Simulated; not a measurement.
# TiSn, a composed functional with spin-orbit coupling: a self-consistent calculation at fixed positions

Program: an electronic-structure code (development build), plane waves with its own PAW datasets. The cell is a known structure type with other elements put in, at an estimated volume. It was generated, and needn't be a real material.

## Input

Lengths are in Å, energies in eV and positions fractional. Keys for the starting density, mixing and convergence are left out.

```yaml
crystal:
  lattice:
    - [0.0, 2.659956, 2.659956]
    - [2.659956, 0.0, 2.659956]
    - [2.659956, 2.659956, 0.0]
  atoms:
    - { symbol: Ti, position: [0.0, 0.0, 0.0], spin: 1, spin_axis: [0.70711, 0.70711, 0.0] }
    - { symbol: Sn, position: [0.5, 0.5, 0.5] }
kpoints:
  mp_grid: { grid: [4, 4, 4], shift: [0, 0, 0] }
magnetization:
  noncollinear: true
  spin_orbit: true
scf:
  occupations: { method: fermi_dirac }
hamiltonian:
  pseudopotentials: { kind: paw_fr }
  xc: { exchange: pbesol, correlation: pbesol, exx: { coeff: 0.274 } }
basis:
  ecutwfc: 420
```

## Result

The hybrid ran on the mesh above. Its free energy and density were then corrected to a 6×6×6 mesh, by adding the change that a PBEsol run showed between the two meshes.

- Free energy: -8455.4853 eV per cell, -4227.7426 eV per atom (its zero depends on the PAW datasets)
- Valence electrons: 26
- k-points at the start of the run: 18
- Spin: spinor wavefunctions
- Total spin moment of the cell: about (0.0, 0.0, 0.0) μB

Electrons near each atom are the smooth valence density's integral over a sphere (radii in Å: Ti 1.40, Sn 1.40). The spheres may overlap, only waves up to 11 Å⁻¹ are summed, and the values aren't ionic charges. The spin moments are the program's own, under a smooth weight round each atom that overlaps its neighbours', so an atom can show some of a neighbour's spin and they needn't add up to the total.

| Atom | Electrons | Spin moment (x, y, z), μB |
|---|---|---|
| Ti 1 | 10.98 | 0.01, 0.01, 0.00 |
| Sn 2 | 12.73 | 0.00, 0.00, 0.00 |

Long-wave Fourier components of the smooth valence density, as its integral over the cell times exp(-iG·r), in electrons:

| h k l | d, Å | Re | Im |
|---|---|---|---|
| 0 0 1 | 3.071 | -1.01 | 0.00 |
| 0 1 0 | 3.071 | -1.01 | 0.00 |
| 1 0 0 | 3.071 | -1.01 | 0.00 |
| 1 1 1 | 3.071 | -1.01 | 0.00 |
| 0 1 1 | 2.660 | 13.8 | 0.00 |
| 1 0 1 | 2.660 | 13.8 | 0.00 |
| 1 1 0 | 2.660 | 13.8 | 0.00 |
| 0 1 -1 | 1.881 | 9.17 | 0.00 |
| 1 0 -1 | 1.881 | 9.17 | 0.00 |
| 1 1 2 | 1.881 | 9.17 | 0.00 |
| 1 2 1 | 1.881 | 9.17 | 0.00 |
| 1 -1 0 | 1.881 | 9.17 | 0.00 |
| 2 1 1 | 1.881 | 9.17 | 0.00 |
| 0 1 2 | 1.604 | -0.21 | 0.00 |

This state isn't known to be the ground state.
